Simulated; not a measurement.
# BaMg4Sn3, PBE: a self-consistent calculation at fixed positions

Program: an electronic-structure code (development build), plane waves with its own PAW datasets. The cell is a known structure type with other elements put in, at an estimated volume. It was generated, and needn't be a real material.

## Input

Lengths are in Å, energies in eV and positions fractional. Keys for the starting density, mixing and convergence are left out.

```yaml
crystal:
  lattice:
    - [4.899311, 0.0, 0.0]
    - [0.0, 4.899311, 0.0]
    - [0.0, 0.0, 9.247733]
  atoms:
    - { symbol: Ba, position: [0.0, 0.0, 0.0] }
    - { symbol: Mg, position: [0.0, 0.5, 0.31879] }
    - { symbol: Mg, position: [0.5, 0.0, 0.31879] }
    - { symbol: Mg, position: [0.0, 0.5, 0.68121] }
    - { symbol: Mg, position: [0.5, 0.0, 0.68121] }
    - { symbol: Sn, position: [0.0, 0.0, 0.5] }
    - { symbol: Sn, position: [0.5, 0.5, 0.14723] }
    - { symbol: Sn, position: [0.5, 0.5, 0.85277] }
kpoints:
  mp_grid: { grid: [4, 4, 2], shift: [0.0, 0.0, 0.5] }
magnetization:
  spin_polarized: false
scf:
  occupations: { method: fermi_dirac }
  lower_state_search: "off"
hamiltonian:
  pseudopotentials: { kind: paw }
  xc: pbe
basis:
  ecutwfc: 420
```

## Result

- Free energy: -31720.2866 eV per cell, -3965.0358 eV per atom (its zero depends on the PAW datasets)
- Energy extrapolated to zero smearing: -31720.2519 eV per cell
- Valence electrons: 92
- k-points at the start of the run: 6
- Spin: not polarised

Electrons near each atom are the smooth valence density's integral over a sphere (radii in Å: Ba 1.40, Mg 1.40, Sn 1.40). The spheres may overlap, only waves up to 11 Å⁻¹ are summed, and the values aren't ionic charges.

| Atom | Electrons |
|---|---|
| Ba 1 | 7.37 |
| Mg 2 | 8.86 |
| Mg 3 | 8.86 |
| Mg 4 | 8.86 |
| Mg 5 | 8.86 |
| Sn 6 | 12.39 |
| Sn 7 | 12.40 |
| Sn 8 | 12.40 |

Long-wave Fourier components of the smooth valence density, as its integral over the cell times exp(-iG·r), in electrons:

| h k l | d, Å | Re | Im |
|---|---|---|---|
| 0 0 1 | 9.248 | -4.50 | 0.00 |
| 0 1 0 | 4.899 | -4.85 | 0.00 |
| 1 0 0 | 4.899 | -4.85 | 0.00 |
| 0 0 2 | 4.624 | -10.8 | 0.00 |
| 0 1 1 | 4.329 | -17.7 | 0.00 |
| 0 1 -1 | 4.329 | -17.7 | 0.00 |
| 1 0 1 | 4.329 | -17.7 | 0.00 |
| 1 0 -1 | 4.329 | -17.7 | 0.00 |
| 1 1 0 | 3.464 | 1.73 | 0.00 |
| 1 -1 0 | 3.464 | 1.73 | 0.00 |
| 0 1 2 | 3.363 | 18.2 | 0.00 |
| 0 1 -2 | 3.363 | 18.2 | 0.00 |
| 1 0 2 | 3.363 | 18.2 | 0.00 |
| 1 0 -2 | 3.363 | 18.2 | 0.00 |

This state isn't known to be the ground state.
